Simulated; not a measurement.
# GaIr, r2SCAN: a self-consistent calculation at fixed positions

Program: an electronic-structure code (development build), plane waves with its own PAW datasets. The cell is a known structure type with other elements put in, then strained and with its atoms displaced. It was generated, and needn't be a real material.

## Input

Lengths are in Å, energies in eV and positions fractional. Keys for the starting density, mixing and convergence are left out.

```yaml
crystal:
  lattice:
    - [3.033459, -0.016334, -0.019098]
    - [-0.016334, 3.023196, -0.014405]
    - [-0.019098, -0.014405, 3.061088]
  atoms:
    - { symbol: Ga, position: [0.039454, 0.034254, 0.939089] }
    - { symbol: Ir, position: [0.580498, 0.473692, 0.549113] }
kpoints:
  mp_grid: { grid: [6, 6, 6], shift: [0.0, 0.0, 0.0] }
magnetization:
  spin_polarized: false
scf:
  occupations: { method: fermi_dirac }
  lower_state_search: "off"
hamiltonian:
  pseudopotentials: { kind: paw }
  xc: r2scan
basis:
  ecutwfc: 500
```

## Result

- Free energy: -15739.2907 eV per cell, -7869.6454 eV per atom (its zero depends on the PAW datasets)
- Energy extrapolated to zero smearing: -15739.2763 eV per cell
- Valence electrons: 30
- k-points at the start of the run: 112
- Spin: not polarised

Electrons near each atom are the smooth valence density's integral over a sphere (radii in Å: Ga 1.40, Ir 1.40). The spheres may overlap, only waves up to 11 Å⁻¹ are summed, and the values aren't ionic charges.

| Atom | Electrons |
|---|---|
| Ga 1 | 12.68 |
| Ir 2 | 16.23 |

Long-wave Fourier components of the smooth valence density, as its integral over the cell times exp(-iG·r), in electrons:

| h k l | d, Å | Re | Im |
|---|---|---|---|
| 0 0 1 | 3.061 | -1.19 | 6.61 |
| 1 0 0 | 3.033 | 0.02 | 2.69 |
| 0 1 0 | 3.023 | -1.04 | -3.65 |
| 1 0 -1 | 2.168 | 12.4 | -5.63 |
| 0 1 -1 | 2.161 | 11.8 | -1.17 |
| 1 -1 0 | 2.153 | 12.4 | -4.25 |
| 1 0 1 | 2.141 | 11.6 | -3.66 |
| 0 1 1 | 2.141 | 13.5 | 0.30 |
| 1 1 0 | 2.130 | 12.5 | -5.36 |
| 1 -1 -1 | 1.763 | 1.59 | -0.96 |
| 1 1 -1 | 1.761 | -0.26 | -4.55 |
| 1 -1 1 | 1.759 | 3.43 | 5.80 |
| 1 1 1 | 1.736 | 2.76 | 2.09 |
| 0 0 2 | 1.530 | 6.42 | 2.08 |

This state isn't known to be the ground state.
